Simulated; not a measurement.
# Ba2Hg2Si2S8, RPBE: a self-consistent calculation at fixed positions

Program: an electronic-structure code (development build), plane waves with its own PAW datasets. The cell is a known structure type with other elements put in, then strained and with its atoms displaced. It was generated, and needn't be a real material.

## Input

Lengths are in Å, energies in eV and positions fractional. Keys for the starting density, mixing and convergence are left out.

```yaml
crystal:
  lattice:
    - [-11.01484, -0.079819, 0.049101]
    - [-0.053704, -5.478471, 3.299567]
    - [0.024541, 5.501277, 3.337207]
  atoms:
    - { symbol: Ba, position: [0.990931, 0.976554, 0.009158] }
    - { symbol: Ba, position: [0.485216, 0.997895, 0.968485] }
    - { symbol: Hg, position: [0.756948, 0.606775, 0.299862] }
    - { symbol: Hg, position: [0.244866, 0.23095, 0.602202] }
    - { symbol: Si, position: [0.74495, 0.261579, 0.71361] }
    - { symbol: Si, position: [0.258496, 0.711883, 0.252885] }
    - { symbol: S, position: [0.413698, 0.936531, 0.492839] }
    - { symbol: S, position: [0.601232, 0.452887, 0.942567] }
    - { symbol: S, position: [0.098177, 0.948049, 0.45252] }
    - { symbol: S, position: [0.921923, 0.446255, 0.935168] }
    - { symbol: S, position: [0.772082, 0.904928, 0.683551] }
    - { symbol: S, position: [0.256441, 0.691867, 0.914049] }
    - { symbol: S, position: [0.754075, 0.108651, 0.238831] }
    - { symbol: S, position: [0.237032, 0.329213, 0.188619] }
kpoints:
  mp_grid: { grid: [2, 3, 3], shift: [0.5, 0.5, 0.5] }
magnetization:
  spin_polarized: false
scf:
  occupations: { method: fermi_dirac }
  lower_state_search: "off"
hamiltonian:
  pseudopotentials: { kind: paw }
  xc: rpbe
basis:
  ecutwfc: 420
```

## Result

- Free energy: -48108.0143 eV per cell, -3436.2867 eV per atom (its zero depends on the PAW datasets)
- Energy extrapolated to zero smearing: -48108.0141 eV per cell
- Valence electrons: 116
- k-points at the start of the run: 9
- Spin: not polarised

Electrons near each atom are the smooth valence density's integral over a sphere (radii in Å: Ba 1.40, Hg 1.40, Si 1.40, S 1.32). The spheres may overlap, only waves up to 11 Å⁻¹ are summed, and the values aren't ionic charges.

| Atom | Electrons |
|---|---|
| Ba 1 | 7.36 |
| Ba 2 | 7.33 |
| Hg 3 | 18.55 |
| Hg 4 | 18.65 |
| Si 5 | 3.38 |
| Si 6 | 3.58 |
| S 7 | 5.37 |
| S 8 | 5.39 |
| S 9 | 5.46 |
| S 10 | 5.23 |
| S 11 | 5.47 |
| S 12 | 5.42 |
| S 13 | 5.16 |
| S 14 | 5.27 |

Long-wave Fourier components of the smooth valence density, as its integral over the cell times exp(-iG·r), in electrons:

| h k l | d, Å | Re | Im |
|---|---|---|---|
| 1 0 0 | 11.014 | 2.61 | -0.54 |
| 0 0 1 | 5.697 | -1.94 | -5.71 |
| 0 1 0 | 5.662 | 5.23 | -5.11 |
| 2 0 0 | 5.507 | -36.7 | 2.86 |
| 0 1 -1 | 5.489 | -20.1 | -4.72 |
| 1 1 0 | 5.067 | -18.7 | -13.1 |
| 1 0 1 | 5.061 | 17.0 | 7.20 |
| 1 0 -1 | 5.060 | -17.2 | 12.3 |
| 1 -1 0 | 5.005 | 17.9 | -12.8 |
| 1 1 -1 | 4.941 | 26.1 | 8.08 |
| 1 -1 1 | 4.885 | -27.0 | 3.18 |
| 2 1 0 | 3.978 | 13.9 | 8.39 |
| 2 0 1 | 3.960 | 23.1 | 10.0 |
| 2 0 -1 | 3.959 | 23.9 | -7.77 |

This state isn't known to be the ground state.
